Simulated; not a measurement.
# I2O2CaP2, BLYP: a self-consistent calculation at fixed positions

Program: an electronic-structure code (development build), plane waves with its own PAW datasets. The cell is a known structure type with other elements put in, at an estimated volume. It was generated, and needn't be a real material.

## Input

Lengths are in Å, energies in eV and positions fractional. Keys for the starting density, mixing and convergence are left out.

```yaml
crystal:
  lattice:
    - [2.977169, 5.156606, 0.0]
    - [-2.977169, 5.156606, 0.0]
    - [0.0, 0.0, 8.816558]
  atoms:
    - { symbol: I, position: [0.6667, 0.6666, 0.7] }
    - { symbol: I, position: [0.3333, 0.3334, 0.3] }
    - { symbol: O, position: [0.6667, 0.6666, 0.45] }
    - { symbol: O, position: [0.3333, 0.3334, 0.55] }
    - { symbol: Ca, position: [0.0, 0.0, 0.0] }
    - { symbol: P, position: [0.6667, 0.6666, 0.25] }
    - { symbol: P, position: [0.3333, 0.3334, 0.75] }
kpoints:
  mp_grid: { grid: [4, 4, 2], shift: [0.0, 0.0, 0.0] }
magnetization:
  spin_polarized: false
scf:
  occupations: { method: fermi_dirac, width: 0.0819 }
  lower_state_search: "off"
hamiltonian:
  pseudopotentials: { kind: paw }
  xc: blyp
basis:
  ecutwfc: 420
```

## Result

- Free energy: -19536.4077 eV per cell, -2790.9154 eV per atom (its zero depends on the PAW datasets)
- Energy extrapolated to zero smearing: -19536.3042 eV per cell
- Valence electrons: 66
- k-points at the start of the run: 14
- Spin: not polarised

Electrons near each atom are the smooth valence density's integral over a sphere (radii in Å: I 1.40, O 0.95, Ca 1.40, P 1.39). The spheres may overlap, only waves up to 11 Å⁻¹ are summed, and the values aren't ionic charges.

| Atom | Electrons |
|---|---|
| I 1 | 14.95 |
| I 2 | 14.95 |
| O 3 | 5.56 |
| O 4 | 5.56 |
| Ca 5 | 8.15 |
| P 6 | 4.36 |
| P 7 | 4.36 |

Long-wave Fourier components of the smooth valence density, as its integral over the cell times exp(-iG·r), in electrons:

| h k l | d, Å | Re | Im |
|---|---|---|---|
| 0 0 1 | 8.817 | -12.1 | 0.00 |
| 0 1 0 | 5.157 | -15.4 | 0.00 |
| 1 0 0 | 5.157 | -15.4 | 0.00 |
| 1 1 0 | 5.157 | -15.4 | 0.00 |
| 0 1 1 | 4.451 | 2.40 | 0.00 |
| 0 1 -1 | 4.451 | 29.5 | 0.00 |
| 1 1 1 | 4.451 | 29.5 | 0.00 |
| 1 1 -1 | 4.451 | 2.38 | 0.00 |
| 1 0 1 | 4.451 | 2.38 | 0.00 |
| 1 0 -1 | 4.451 | 29.5 | 0.00 |
| 0 0 2 | 4.408 | -11.6 | 0.00 |
| 0 1 2 | 3.351 | 19.6 | 0.00 |
| 0 1 -2 | 3.351 | 6.87 | 0.00 |
| 1 0 2 | 3.351 | 19.6 | 0.00 |

This state isn't known to be the ground state.
